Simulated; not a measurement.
# W2Te4, a composed functional: a self-consistent calculation at fixed positions

Program: an electronic-structure code (development build), plane waves with its own PAW datasets. The cell is a known structure type with other elements put in, then strained and with its atoms displaced. It was generated, and needn't be a real material.

## Input

Lengths are in Å, energies in eV and positions fractional. Keys for the starting density, mixing and convergence are left out.

```yaml
crystal:
  lattice:
    - [1.835022, 2.982787, -0.022612]
    - [-1.799717, 2.962403, -0.017346]
    - [-0.020698, -0.090684, 13.865583]
  atoms:
    - { symbol: W, position: [0.333744, 0.325271, 0.246103] }
    - { symbol: W, position: [0.658334, 0.654462, 0.743505] }
    - { symbol: Te, position: [0.318159, 0.320942, 0.627947] }
    - { symbol: Te, position: [0.677713, 0.714251, 0.122801] }
    - { symbol: Te, position: [0.309709, 0.341751, 0.878409] }
    - { symbol: Te, position: [0.678788, 0.652451, 0.376993] }
kpoints:
  mp_grid: { grid: [6, 6, 2], shift: [0.5, 0.0, 0.5] }
magnetization:
  spin_polarized: false
scf:
  occupations: { method: cold, width: 0.0277 }
  lower_state_search: "off"
hamiltonian:
  pseudopotentials: { kind: paw }
  xc: { exchange: r2scan, correlation: pbe }
basis:
  ecutwfc: 500
```

## Result

- Free energy: -48767.9025 eV per cell, -8127.9838 eV per atom (its zero depends on the PAW datasets)
- Energy extrapolated to zero smearing: -48767.9025 eV per cell
- Valence electrons: 92
- k-points at the start of the run: 36
- Spin: not polarised

Electrons near each atom are the smooth valence density's integral over a sphere (radii in Å: W 1.40, Te 1.40). The spheres may overlap, only waves up to 11 Å⁻¹ are summed, and the values aren't ionic charges.

| Atom | Electrons |
|---|---|
| W 1 | 12.50 |
| W 2 | 12.56 |
| Te 3 | 14.44 |
| Te 4 | 14.35 |
| Te 5 | 14.22 |
| Te 6 | 14.26 |

Long-wave Fourier components of the smooth valence density, as its integral over the cell times exp(-iG·r), in electrons:

| h k l | d, Å | Re | Im |
|---|---|---|---|
| 0 0 1 | 13.865 | 0.23 | 0.25 |
| 0 0 2 | 6.932 | -23.5 | -1.61 |
| 0 0 3 | 4.622 | 1.59 | -0.58 |
| 0 0 4 | 3.466 | -25.1 | 3.82 |
| 1 0 0 | 3.117 | -24.2 | -0.59 |
| 0 1 0 | 3.085 | -24.9 | 0.01 |
| 1 0 -1 | 3.047 | -11.3 | -1.01 |
| 1 0 1 | 3.035 | 11.8 | -0.59 |
| 0 1 -1 | 3.014 | -9.14 | 2.93 |
| 0 1 1 | 3.009 | 12.3 | -1.18 |
| 1 1 0 | 2.972 | -30.0 | 0.14 |
| 1 1 -1 | 2.914 | 5.64 | 1.22 |
| 1 1 1 | 2.898 | -8.88 | 3.80 |
| 1 0 -2 | 2.853 | 6.61 | -0.46 |

This state isn't known to be the ground state.
